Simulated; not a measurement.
# PrRh, PBEsol: a self-consistent calculation at fixed positions

Program: an electronic-structure code (development build), plane waves with its own PAW datasets. The cell is a crystal's, with a point defect. It was generated, and needn't be a real material.

## Input

Lengths are in Å, energies in eV and positions fractional. Keys for the starting density, mixing and convergence are left out.

```yaml
crystal:
  lattice:
    - [-0.050889, 3.275936, 3.34686]
    - [3.304495, -0.080849, 3.37682]
    - [3.223053, 3.224454, 0.000592]
  atoms:
    - { symbol: Pr, position: [0.527736, 0.512962, 0.481031] }
    - { symbol: Rh, position: [0.264804, 0.229115, 0.24791] }
kpoints:
  mp_grid: { grid: [5, 5, 5], shift: [0.5, 0.5, 0.0] }
magnetization:
  spin_polarized: false
scf:
  occupations: { method: cold, width: 0.0216 }
  lower_state_search: "off"
hamiltonian:
  pseudopotentials: { kind: paw }
  xc: pbesol
basis:
  ecutwfc: 420
```

## Result

- Free energy: -13178.5792 eV per cell, -6589.2896 eV per atom (its zero depends on the PAW datasets)
- Energy extrapolated to zero smearing: -13178.5795 eV per cell
- Valence electrons: 30
- k-points at the start of the run: 63
- Spin: not polarised

Electrons near each atom are the smooth valence density's integral over a sphere (radii in Å: Pr 1.40, Rh 1.40). The spheres may overlap, only waves up to 11 Å⁻¹ are summed, and the values aren't ionic charges.

| Atom | Electrons |
|---|---|
| Pr 1 | 10.42 |
| Rh 2 | 16.17 |

Long-wave Fourier components of the smooth valence density, as its integral over the cell times exp(-iG·r), in electrons:

| h k l | d, Å | Re | Im |
|---|---|---|---|
| 0 1 0 | 3.900 | -5.80 | -12.2 |
| 1 0 0 | 3.854 | -8.51 | -11.5 |
| 1 1 1 | 3.774 | -7.86 | 13.6 |
| 0 0 1 | 3.773 | -7.06 | -13.5 |
| 1 1 0 | 3.361 | -5.44 | -2.08 |
| 1 0 1 | 3.288 | -5.17 | 0.57 |
| 0 1 1 | 3.287 | -5.08 | -1.42 |
| 1 -1 0 | 2.373 | 12.0 | -2.22 |
| 0 1 -1 | 2.361 | 12.0 | 0.23 |
| 1 2 1 | 2.361 | 11.9 | 0.69 |
| 2 1 1 | 2.341 | 11.8 | -1.49 |
| 1 0 -1 | 2.340 | 11.8 | -1.95 |
| 1 1 2 | 2.280 | 11.5 | 0.46 |
| 1 2 0 | 2.036 | -3.57 | 7.56 |

This state isn't known to be the ground state.
